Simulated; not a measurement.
# RuO3Bi, LDA +U with spin-orbit coupling: a self-consistent calculation at fixed positions

Program: an electronic-structure code (development build), plane waves with its own PAW datasets. The cell is a known structure type with other elements put in, at an estimated volume. It was generated, and needn't be a real material.

## Input

Lengths are in Å, energies in eV and positions fractional. Keys for the starting density, mixing and convergence are left out.

```yaml
crystal:
  lattice:
    - [4.17047777, 0.0, 0.0]
    - [0.0, 4.17047777, 0.0]
    - [0.0, 0.0, 4.17047777]
  atoms:
    - { symbol: Ru, position: [0.0, 0.0, 0.0] }
    - { symbol: O, position: [0.5, 0.0, 0.0] }
    - { symbol: O, position: [0.0, 0.5, 0.0] }
    - { symbol: O, position: [0.0, 0.0, 0.5] }
    - { symbol: Bi, position: [0.5, 0.5, 0.5] }
kpoints:
  mp_grid: { grid: [4, 4, 4], shift: [0.0, 0.0, 0.0] }
magnetization:
  noncollinear: true
  spin_orbit: true
scf:
  occupations: { method: fermi_dirac, width: 0.0635 }
hamiltonian:
  pseudopotentials: { kind: paw_fr }
  xc: lda
  hubbard:
    projectors: all-electron-ortho-atomic
    sites: [{ species: Ru, l: d, u_eff: 1.43 }]
basis:
  ecutwfc: 420
```

## Result

- Free energy: -19544.9776 eV per cell, -3908.9955 eV per atom (its zero depends on the PAW datasets)
- Energy extrapolated to zero smearing: -19544.9458 eV per cell
- Valence electrons: 49
- k-points at the start of the run: 10
- Spin: spinor wavefunctions, with every site's spin moment under 0.01 μB

Electrons near each atom are the smooth valence density's integral over a sphere (radii in Å: Ru 1.40, O 0.95, Bi 1.40). The spheres may overlap, only waves up to 11 Å⁻¹ are summed, and the values aren't ionic charges.

| Atom | Electrons |
|---|---|
| Ru 1 | 15.15 |
| O 2 | 5.51 |
| O 3 | 5.51 |
| O 4 | 5.51 |
| Bi 5 | 12.47 |

Eigenvalues of the Hubbard occupation matrices (spin and orbital together):

- Ru 1 4d: 0.36 0.36 0.36 0.36 0.78 0.78 0.86 0.86 0.86 0.86

Long-wave Fourier components of the smooth valence density, as its integral over the cell times exp(-iG·r), in electrons:

| h k l | d, Å | Re | Im |
|---|---|---|---|
| 0 0 1 | 4.170 | 6.80 | 0.00 |
| 0 1 0 | 4.170 | 6.80 | 0.00 |
| 1 0 0 | 4.170 | 6.80 | 0.00 |
| 0 1 1 | 2.949 | 12.6 | 0.00 |
| 0 1 -1 | 2.949 | 12.6 | 0.00 |
| 1 0 1 | 2.949 | 12.6 | 0.00 |
| 1 0 -1 | 2.949 | 12.6 | 0.00 |
| 1 1 0 | 2.949 | 12.6 | 0.00 |
| 1 -1 0 | 2.949 | 12.6 | 0.00 |
| 1 1 1 | 2.408 | -9.48 | 0.00 |
| 1 1 -1 | 2.408 | -9.48 | 0.00 |
| 1 -1 1 | 2.408 | -9.48 | 0.00 |
| 1 -1 -1 | 2.408 | -9.48 | 0.00 |
| 0 0 2 | 2.085 | 20.2 | 0.00 |

A later search on this cell and these settings reached a state 8.4 meV per atom lower, so the state above isn't the ground state.
